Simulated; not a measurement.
# MnV2O5, PBE: a self-consistent calculation at fixed positions

Program: an electronic-structure code (development build), plane waves with its own PAW datasets. The cell is a crystal's, with a point defect. It was generated, and needn't be a real material.

## Input

Lengths are in Å, energies in eV and positions fractional. Keys for the starting density, mixing and convergence are left out.

```yaml
crystal:
  lattice:
    - [-0.065915, 3.621845, 0.025459]
    - [4.614719, -1.897525, -0.006902]
    - [2.560352, -0.093496, -6.218148]
  atoms:
    - { symbol: Mn, position: [0.005476, 0.997637, 0.999237] }
    - { symbol: V, position: [0.817961, 0.620847, 0.636898] }
    - { symbol: V, position: [0.185042, 0.372186, 0.35549] }
    - { symbol: O, position: [0.640331, 0.315113, 0.875793] }
    - { symbol: O, position: [0.329897, 0.683689, 0.108114] }
    - { symbol: O, position: [0.960667, 0.943858, 0.694541] }
    - { symbol: O, position: [0.693607, 0.394513, 0.456843] }
    - { symbol: O, position: [0.307397, 0.603109, 0.573104] }
kpoints:
  mp_grid: { grid: [6, 4, 3], shift: [0.5, 0.5, 0.5] }
magnetization:
  spin_polarized: true
scf:
  occupations: { method: fermi_dirac }
hamiltonian:
  pseudopotentials: { kind: paw }
  xc: pbe
total_charge: 2
basis:
  ecutwfc: 420
```

## Result

- Free energy: -12578.2521 eV per cell, -1572.2815 eV per atom (its zero depends on the PAW datasets)
- Energy extrapolated to zero smearing: -12578.2226 eV per cell
- Valence electrons: 69
- k-points at the start of the run: 36
- Spin: collinear
- Total spin moment of the cell: about 5.0 μB

Electrons near each atom are the smooth valence density's integral over a sphere (radii in Å: Mn 1.40, V 1.40, O 0.95). The spheres may overlap, only waves up to 11 Å⁻¹ are summed, and the values aren't ionic charges. The spin moments are the program's own, from other spheres that don't overlap.

| Atom | Electrons | Spin moment, μB |
|---|---|---|
| Mn 1 | 13.55 | 3.96 |
| V 2 | 14.40 | 0.08 |
| V 3 | 12.61 | 0.38 |
| O 4 | 5.60 | -0.04 |
| O 5 | 5.54 | -0.10 |
| O 6 | 5.63 | -0.01 |
| O 7 | 5.66 | -0.04 |
| O 8 | 5.64 | -0.02 |

Long-wave Fourier components of the smooth valence density, as its integral over the cell times exp(-iG·r), in electrons:

| h k l | d, Å | Re | Im |
|---|---|---|---|
| 0 0 1 | 6.221 | -4.94 | 6.67 |
| 0 1 1 | 4.353 | 15.6 | 3.95 |
| 0 1 0 | 4.238 | -9.68 | 1.71 |
| 1 -1 0 | 3.364 | 13.7 | -1.73 |
| 1 0 0 | 3.295 | 13.5 | 0.29 |
| 1 -1 -1 | 3.186 | -10.6 | -3.81 |
| 0 1 2 | 3.139 | 28.2 | -1.83 |
| 0 0 2 | 3.111 | 11.3 | -4.20 |
| 1 0 1 | 3.088 | -10.8 | 1.46 |
| 0 1 -1 | 3.011 | 26.7 | -3.34 |
| 1 -1 1 | 2.775 | 17.2 | 3.90 |
| 1 0 -1 | 2.762 | 17.3 | -4.79 |
| 1 -1 -2 | 2.497 | 4.99 | 0.28 |
| 1 0 2 | 2.431 | 5.03 | -2.94 |

This state isn't known to be the ground state.
